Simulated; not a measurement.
# Se2CuSc, r2SCAN: a self-consistent calculation at fixed positions

Program: an electronic-structure code (development build), plane waves with its own PAW datasets. The cell is a known structure type with other elements put in, at an estimated volume. It was generated, and needn't be a real material.

## Input

Lengths are in Å, energies in eV and positions fractional. Keys for the starting density, mixing and convergence are left out.

```yaml
crystal:
  lattice:
    - [1.965805, 3.404872, 0.0]
    - [-1.965805, 3.404872, 0.0]
    - [0.0, 0.0, 6.421923]
  atoms:
    - { symbol: Se, position: [0.3333, 0.3334, 0.776] }
    - { symbol: Se, position: [0.6667, 0.6666, 0.2542] }
    - { symbol: Cu, position: [0.3333, 0.3334, 0.4126] }
    - { symbol: Sc, position: [0.0, 0.0, 0.0] }
kpoints:
  mp_grid: { grid: [5, 5, 3], shift: [0.0, 0.0, 0.0] }
magnetization:
  spin_polarized: false
scf:
  occupations: { method: methfessel_paxton, width: 0.0702 }
  lower_state_search: "off"
hamiltonian:
  pseudopotentials: { kind: paw }
  xc: r2scan
basis:
  ecutwfc: 500
```

## Result

- Free energy: -19733.1780 eV per cell, -4933.2945 eV per atom (its zero depends on the PAW datasets)
- Energy extrapolated to zero smearing: -19733.1780 eV per cell
- Valence electrons: 62
- k-points at the start of the run: 24
- Spin: not polarised

Electrons near each atom are the smooth valence density's integral over a sphere (radii in Å: Se 1.40, Cu 1.40, Sc 1.40). The spheres may overlap, only waves up to 11 Å⁻¹ are summed, and the values aren't ionic charges.

| Atom | Electrons |
|---|---|
| Se 1 | 15.18 |
| Se 2 | 15.26 |
| Cu 3 | 18.54 |
| Sc 4 | 9.44 |

Long-wave Fourier components of the smooth valence density, as its integral over the cell times exp(-iG·r), in electrons:

| h k l | d, Å | Re | Im |
|---|---|---|---|
| 0 0 1 | 6.422 | -3.82 | -9.38 |
| 0 1 0 | 3.405 | -12.6 | -13.3 |
| 1 0 0 | 3.405 | -12.6 | -13.3 |
| 1 1 0 | 3.405 | -12.6 | 13.3 |
| 0 0 2 | 3.211 | -8.72 | 17.7 |
| 0 1 1 | 3.008 | 23.9 | 12.9 |
| 0 1 -1 | 3.008 | -0.51 | 5.09 |
| 1 1 1 | 3.008 | -0.52 | -5.10 |
| 1 1 -1 | 3.008 | 23.9 | -12.9 |
| 1 0 1 | 3.008 | 23.9 | 12.9 |
| 1 0 -1 | 3.008 | -0.52 | 5.10 |
| 0 1 2 | 2.336 | 22.8 | -12.8 |
| 0 1 -2 | 2.336 | -1.24 | 1.93 |
| 1 0 2 | 2.336 | 22.8 | -12.8 |

This state isn't known to be the ground state.
